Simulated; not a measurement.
# F6KTl2Mo, PBE +U: a self-consistent calculation at fixed positions

Program: an electronic-structure code (development build), plane waves with its own PAW datasets. The cell is strained, with displaced atoms. It was generated, and needn't be a real material.

## Input

Lengths are in Å, energies in eV and positions fractional. Keys for the starting density, mixing and convergence are left out.

```yaml
crystal:
  lattice:
    - [-0.020381, 4.326103, 4.326489]
    - [4.280433, -0.019019, 4.325127]
    - [4.301838, 4.346145, -0.040423]
  atoms:
    - { symbol: F, position: [0.764071, 0.226256, 0.203694] }
    - { symbol: F, position: [0.245232, 0.80718, 0.251575] }
    - { symbol: F, position: [0.193512, 0.82023, 0.706128] }
    - { symbol: F, position: [0.787847, 0.162762, 0.74601] }
    - { symbol: F, position: [0.205054, 0.233117, 0.835623] }
    - { symbol: F, position: [0.797493, 0.787215, 0.197472] }
    - { symbol: K, position: [0.513599, 0.4739, 0.523279] }
    - { symbol: Tl, position: [0.281751, 0.202945, 0.267874] }
    - { symbol: Tl, position: [0.726683, 0.733231, 0.764403] }
    - { symbol: Mo, position: [0.987176, 0.010815, 0.01709] }
kpoints:
  mp_grid: { grid: [4, 4, 4], shift: [0.5, 0.0, 0.0] }
magnetization:
  spin_polarized: true
scf:
  occupations: { method: fermi_dirac }
hamiltonian:
  pseudopotentials: { kind: paw }
  xc: pbe
  hubbard:
    projectors: all-electron-ortho-atomic
    sites:
      - { species: Mo, l: d, u_eff: 2.66 }
      - { species: F, l: p, u_eff: 0.0 }
    v: [{ species: [Mo, F], l: [d, p], v: 1.17, r_cut: 2.085 }]
basis:
  ecutwfc: 420
```

## Result

- Free energy: -34233.5354 eV per cell, -3423.3535 eV per atom (its zero depends on the PAW datasets)
- Energy extrapolated to zero smearing: -34233.5344 eV per cell
- Valence electrons: 91
- k-points at the start of the run: 32
- Spin: collinear
- Total spin moment of the cell: about 3.0 μB

Electrons near each atom are the smooth valence density's integral over a sphere (radii in Å: F 0.96, K 1.40, Tl 1.40, Mo 1.40). The spheres may overlap, only waves up to 11 Å⁻¹ are summed, and the values aren't ionic charges. The spin moments are the program's own, from other spheres that don't overlap.

| Atom | Electrons | Spin moment, μB |
|---|---|---|
| F 1 | 6.88 | 0.09 |
| F 2 | 6.70 | 0.02 |
| F 3 | 6.71 | 0.02 |
| F 4 | 6.73 | 0.01 |
| F 5 | 6.77 | 0.06 |
| F 6 | 6.82 | 0.08 |
| K 7 | 8.07 | 0.00 |
| Tl 8 | 11.13 | 0.00 |
| Tl 9 | 11.10 | 0.01 |
| Mo 10 | 13.81 | 1.16 |

Long-wave Fourier components of the smooth valence density, as its integral over the cell times exp(-iG·r), in electrons:

| h k l | d, Å | Re | Im |
|---|---|---|---|
| 0 0 1 | 5.032 | 8.88 | -0.55 |
| 1 0 0 | 5.002 | 8.62 | 1.55 |
| 0 1 0 | 4.999 | 17.3 | -1.62 |
| 1 1 1 | 4.970 | 2.56 | -0.08 |
| 1 1 0 | 4.346 | 11.8 | -2.00 |
| 1 0 1 | 4.346 | 9.60 | 5.34 |
| 0 1 1 | 4.301 | 9.47 | -5.95 |
| 0 1 -1 | 3.087 | 16.8 | 0.32 |
| 1 0 -1 | 3.072 | 18.8 | 2.37 |
| 2 1 1 | 3.059 | 15.5 | 7.12 |
| 1 1 2 | 3.057 | 16.8 | -11.8 |
| 1 -1 0 | 3.057 | 18.6 | -3.39 |
| 1 2 1 | 3.042 | 13.4 | 5.02 |
| 1 1 -1 | 2.632 | -4.19 | -0.54 |

This state isn't known to be the ground state.
